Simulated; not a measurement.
# O2Na5CuSe, r2SCAN +U: a self-consistent calculation at fixed positions

Program: an electronic-structure code (development build), plane waves with its own PAW datasets. The cell is a known structure type with other elements put in, then strained and with its atoms displaced. It was generated, and needn't be a real material.

## Input

Lengths are in Å, energies in eV and positions fractional. Keys for the starting density, mixing and convergence are left out.

```yaml
crystal:
  lattice:
    - [4.521592, -0.052646, 0.004437]
    - [-0.052646, 4.555812, 0.03101]
    - [0.007988, 0.055832, 8.210916]
  atoms:
    - { symbol: O, position: [0.049568, 0.017878, 0.236054] }
    - { symbol: O, position: [0.952018, 0.955768, 0.788539] }
    - { symbol: Na, position: [0.459563, 0.042054, 0.247073] }
    - { symbol: Na, position: [0.033606, 0.496033, 0.304849] }
    - { symbol: Na, position: [0.477321, 0.026985, 0.735883] }
    - { symbol: Na, position: [0.991566, 0.493909, 0.757855] }
    - { symbol: Cu, position: [0.999038, 0.951386, 0.006272] }
    - { symbol: Na, position: [0.983713, 0.00954, 0.48415] }
    - { symbol: Se, position: [0.509098, 0.480505, 0.506164] }
kpoints:
  mp_grid: { grid: [4, 4, 3], shift: [0.5, 0.0, 0.0] }
magnetization:
  spin_polarized: true
scf:
  occupations: { method: gaussian, width: 0.1506 }
hamiltonian:
  pseudopotentials: { kind: paw }
  xc: r2scan
  hubbard:
    projectors: all-electron-ortho-atomic
    sites: [{ species: Cu, l: d, u_eff: 2.61 }]
    double_counting: amf
basis:
  ecutwfc: 500
```

## Result

- Free energy: -20694.6193 eV per cell, -2299.4021 eV per atom (its zero depends on the PAW datasets)
- Energy extrapolated to zero smearing: -20694.6193 eV per cell
- Valence electrons: 92
- k-points at the start of the run: 24
- Spin: collinear, with every site's spin moment under 0.01 μB

Electrons near each atom are the smooth valence density's integral over a sphere (radii in Å: O 0.95, Na 1.40, Cu 1.40, Se 1.40). The spheres may overlap, only waves up to 11 Å⁻¹ are summed, and the values aren't ionic charges.

| Atom | Electrons |
|---|---|
| O 1 | 5.71 |
| O 2 | 5.68 |
| Na 3 | 8.79 |
| Na 4 | 8.45 |
| Na 5 | 8.42 |
| Na 6 | 8.44 |
| Cu 7 | 18.93 |
| Na 8 | 8.49 |
| Se 9 | 15.12 |

Eigenvalues of the Hubbard occupation matrices (spin up; spin down):

- Cu 7 3d: 0.80 1.00 1.00 1.00 1.00; 0.80 1.00 1.00 1.00 1.00

Long-wave Fourier components of the smooth valence density, as its integral over the cell times exp(-iG·r), in electrons:

| h k l | d, Å | Re | Im |
|---|---|---|---|
| 0 0 1 | 8.210 | -6.61 | -0.68 |
| 0 1 0 | 4.555 | 20.6 | 0.07 |
| 1 0 0 | 4.521 | 21.5 | -2.58 |
| 0 0 2 | 4.105 | -1.48 | 4.61 |
| 0 1 1 | 4.006 | 21.8 | 4.87 |
| 1 0 1 | 3.964 | 16.0 | -2.12 |
| 0 1 -1 | 3.960 | 26.5 | 9.76 |
| 1 0 -1 | 3.956 | 27.6 | 1.01 |
| 1 -1 0 | 3.246 | 15.9 | -10.2 |
| 1 1 0 | 3.172 | 13.5 | 7.10 |
| 0 1 2 | 3.070 | -0.76 | 1.33 |
| 1 0 2 | 3.042 | 2.72 | 13.5 |
| 1 0 -2 | 3.036 | 3.39 | -3.65 |
| 0 1 -2 | 3.029 | 0.32 | 9.23 |

This state isn't known to be the ground state.
